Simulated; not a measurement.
# S4Al2Cu2, a composed functional: a self-consistent calculation at fixed positions

Program: an electronic-structure code (development build), plane waves with its own PAW datasets. The cell is strained, with displaced atoms. It was generated, and needn't be a real material.

## Input

Lengths are in Å, energies in eV and positions fractional. Keys for the starting density, mixing and convergence are left out.

```yaml
crystal:
  lattice:
    - [0.088447, 4.915803, -0.088796]
    - [5.344447, 0.088447, -0.0449]
    - [2.760484, 2.589217, -5.191191]
  atoms:
    - { symbol: S, position: [0.366681, 0.392711, 0.75382] }
    - { symbol: S, position: [0.619634, 0.126841, 0.26293] }
    - { symbol: S, position: [0.882201, 0.859173, 0.749057] }
    - { symbol: S, position: [0.143677, 0.619487, 0.250875] }
    - { symbol: Al, position: [0.511843, 0.498586, 0.991771] }
    - { symbol: Al, position: [0.266962, 0.759793, 0.493227] }
    - { symbol: Cu, position: [0.001317, 0.989908, 0.005158] }
    - { symbol: Cu, position: [0.748087, 0.250246, 0.496059] }
kpoints:
  mp_grid: { grid: [3, 2, 2], shift: [0, 0, 0] }
magnetization:
  spin_polarized: false
scf:
  occupations: { method: fermi_dirac }
hamiltonian:
  pseudopotentials: { kind: paw }
  xc: { preset: r2scan0, exx: 0.082 }
basis:
  ecutwfc: 500
```

## Result

The hybrid ran on the mesh above. Its free energy and density were then corrected to a 4×4×4 mesh, by adding the change that an r2SCAN run showed between the two meshes.

- Free energy: -17971.9686 eV per cell, -2246.4961 eV per atom (its zero depends on the PAW datasets)
- Valence electrons: 68
- k-points at the start of the run: 8
- Spin: not polarised

Electrons near each atom are the smooth valence density's integral over a sphere (radii in Å: S 1.32, Al 1.40, Cu 1.40). The spheres may overlap, only waves up to 11 Å⁻¹ are summed, and the values aren't ionic charges.

| Atom | Electrons |
|---|---|
| S 1 | 5.71 |
| S 2 | 5.76 |
| S 3 | 5.73 |
| S 4 | 5.68 |
| Al 5 | 2.80 |
| Al 6 | 2.87 |
| Cu 7 | 18.89 |
| Cu 8 | 18.96 |

Long-wave Fourier components of the smooth valence density, as the integral over the cell of the density times exp(-iG·r), in electrons:

| h k l | d, Å | Re | Im |
|---|---|---|---|
| 0 0 1 | 5.121 | -0.32 | -0.95 |
| 0 1 1 | 4.768 | 13.9 | 15.6 |
| 0 1 0 | 4.705 | 14.7 | -13.8 |
| 1 0 1 | 4.490 | 16.0 | -15.5 |
| 1 0 0 | 4.370 | 14.8 | 14.5 |
| 1 1 1 | 3.678 | 0.01 | -0.53 |
| 1 -1 0 | 3.555 | -0.08 | -0.93 |
| 1 1 2 | 3.042 | 29.6 | -10.3 |
| 1 -1 1 | 2.941 | 30.2 | 9.31 |
| 1 1 0 | 2.937 | 29.9 | 11.2 |
| 1 -1 -1 | 2.901 | 29.6 | -10.8 |
| 0 1 2 | 2.898 | 15.6 | -14.3 |
| 0 1 -1 | 2.856 | 14.5 | 15.8 |
| 1 0 2 | 2.850 | 13.0 | 12.9 |

This state isn't known to be the ground state.
